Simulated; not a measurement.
# K2H8Fe2, a composed functional: a self-consistent calculation at fixed positions

Program: an electronic-structure code (development build), plane waves with its own PAW datasets. The cell is a known structure type with other elements put in, then strained and with its atoms displaced. It was generated, and needn't be a real material.

## Input

Lengths are in Å, energies in eV and positions fractional. Keys for the starting density, mixing and convergence are left out.

```yaml
crystal:
  lattice:
    - [4.831695, 0.021566, 0.044079]
    - [0.021566, 4.855251, 0.020001]
    - [0.061839, 0.02806, 6.764363]
  atoms:
    - { symbol: K, position: [0.755207, 0.255746, 0.245171] }
    - { symbol: K, position: [0.251559, 0.741284, 0.745109] }
    - { symbol: H, position: [0.251422, 0.537674, 0.146773] }
    - { symbol: H, position: [0.953486, 0.24847, 0.643356] }
    - { symbol: H, position: [0.253791, 0.956947, 0.142771] }
    - { symbol: H, position: [0.544619, 0.248949, 0.645139] }
    - { symbol: H, position: [0.748338, 0.467237, 0.852839] }
    - { symbol: H, position: [0.468416, 0.751417, 0.35826] }
    - { symbol: H, position: [0.750555, 0.044414, 0.85462] }
    - { symbol: H, position: [0.037095, 0.759041, 0.356282] }
    - { symbol: Fe, position: [0.749896, 0.258619, 0.745563] }
    - { symbol: Fe, position: [0.248, 0.749085, 0.245499] }
kpoints:
  mp_grid: { grid: [4, 4, 3], shift: [0.0, 0.5, 0.5] }
magnetization:
  spin_polarized: false
scf:
  occupations: { method: fermi_dirac, width: 0.0806 }
  lower_state_search: "off"
hamiltonian:
  pseudopotentials: { kind: paw }
  xc: { exchange: { rpw86: 0.76, rpbe: 0.24 }, correlation: pbesol }
total_charge: 2
basis:
  ecutwfc: 420
```

## Result

- Free energy: -12248.0646 eV per cell, -1020.6720 eV per atom (its zero depends on the PAW datasets)
- Energy extrapolated to zero smearing: -12248.0635 eV per cell
- Valence electrons: 56
- k-points at the start of the run: 24
- Spin: not polarised

Electrons near each atom are the smooth valence density's integral over a sphere (radii in Å: K 1.40, H 0.66, Fe 1.40). The spheres may overlap, only waves up to 11 Å⁻¹ are summed, and the values aren't ionic charges.

| Atom | Electrons |
|---|---|
| K 1 | 7.76 |
| K 2 | 7.76 |
| H 3 | 0.95 |
| H 4 | 1.02 |
| H 5 | 0.97 |
| H 6 | 0.98 |
| H 7 | 0.92 |
| H 8 | 0.83 |
| H 9 | 0.89 |
| H 10 | 0.91 |
| Fe 11 | 17.17 |
| Fe 12 | 17.06 |

Long-wave Fourier components of the smooth valence density, as its integral over the cell times exp(-iG·r), in electrons:

| h k l | d, Å | Re | Im |
|---|---|---|---|
| 0 0 1 | 6.763 | -0.04 | 0.03 |
| 0 1 0 | 4.855 | -1.39 | 0.03 |
| 1 0 0 | 4.831 | 0.27 | 0.14 |
| 1 0 1 | 3.965 | -16.8 | -0.84 |
| 0 1 1 | 3.959 | 16.7 | -0.42 |
| 0 1 -1 | 3.929 | -16.7 | 1.11 |
| 1 0 -1 | 3.898 | 16.7 | 0.01 |
| 1 1 0 | 3.440 | 37.4 | -0.59 |
| 1 -1 0 | 3.409 | -37.2 | -0.41 |
| 0 0 2 | 3.382 | -37.0 | -2.02 |
| 1 1 1 | 3.089 | 0.21 | 0.07 |
| 1 -1 1 | 3.053 | 0.23 | -0.07 |
| 1 1 -1 | 3.043 | -0.28 | -0.05 |
| 1 -1 -1 | 3.036 | -0.26 | 0.05 |

This state isn't known to be the ground state.
